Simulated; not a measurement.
# Cd2Se2, PBE: a self-consistent calculation at fixed positions

Program: an electronic-structure code (development build), plane waves with its own PAW datasets. The cell is strained, with displaced atoms. It was generated, and needn't be a real material.

## Input

Lengths are in Å, energies in eV and positions fractional. Keys for the starting density, mixing and convergence are left out.

```yaml
crystal:
  lattice:
    - [4.292396, -0.012823, -0.008713]
    - [-2.157303, 3.73858, -0.024473]
    - [-0.014224, -0.054346, 7.003142]
  atoms:
    - { symbol: Cd, position: [0.324492, 0.662795, 0.999075] }
    - { symbol: Cd, position: [0.677156, 0.331997, 0.503666] }
    - { symbol: Se, position: [0.339683, 0.672326, 0.383562] }
    - { symbol: Se, position: [0.654848, 0.321419, 0.890716] }
kpoints:
  mp_grid: { grid: [5, 5, 3], shift: [0.0, 0.5, 0.5] }
magnetization:
  spin_polarized: false
scf:
  occupations: { method: fermi_dirac }
  lower_state_search: "off"
hamiltonian:
  pseudopotentials: { kind: paw }
  xc: pbe
basis:
  ecutwfc: 420
```

## Result

- Free energy: -27449.4989 eV per cell, -6862.3747 eV per atom (its zero depends on the PAW datasets)
- Energy extrapolated to zero smearing: -27449.4989 eV per cell
- Valence electrons: 72
- k-points at the start of the run: 38
- Spin: not polarised

Electrons near each atom are the smooth valence density's integral over a sphere (radii in Å: Cd 1.40, Se 1.40). The spheres may overlap, only waves up to 11 Å⁻¹ are summed, and the values aren't ionic charges.

| Atom | Electrons |
|---|---|
| Cd 1 | 18.79 |
| Cd 2 | 18.76 |
| Se 3 | 15.10 |
| Se 4 | 15.12 |

Long-wave Fourier components of the smooth valence density, as its integral over the cell times exp(-iG·r), in electrons:

| h k l | d, Å | Re | Im |
|---|---|---|---|
| 0 0 1 | 7.003 | 0.43 | 0.02 |
| 0 1 0 | 3.732 | -26.6 | -0.47 |
| 1 -1 0 | 3.731 | -28.9 | 0.38 |
| 1 0 0 | 3.711 | -27.0 | -0.16 |
| 0 0 2 | 3.501 | 33.1 | 23.1 |
| 0 1 -1 | 3.315 | -13.9 | 8.69 |
| 1 -1 1 | 3.298 | 13.6 | 8.61 |
| 1 0 -1 | 3.295 | 12.2 | -10.6 |
| 1 -1 -1 | 3.287 | -12.9 | 8.73 |
| 0 1 1 | 3.272 | 13.3 | 9.11 |
| 1 0 1 | 3.264 | -13.3 | -11.0 |
| 0 1 -2 | 2.573 | -12.9 | 7.50 |
| 1 0 -2 | 2.561 | -13.2 | 11.1 |
| 1 -1 2 | 2.558 | -15.2 | -9.75 |

This state isn't known to be the ground state.
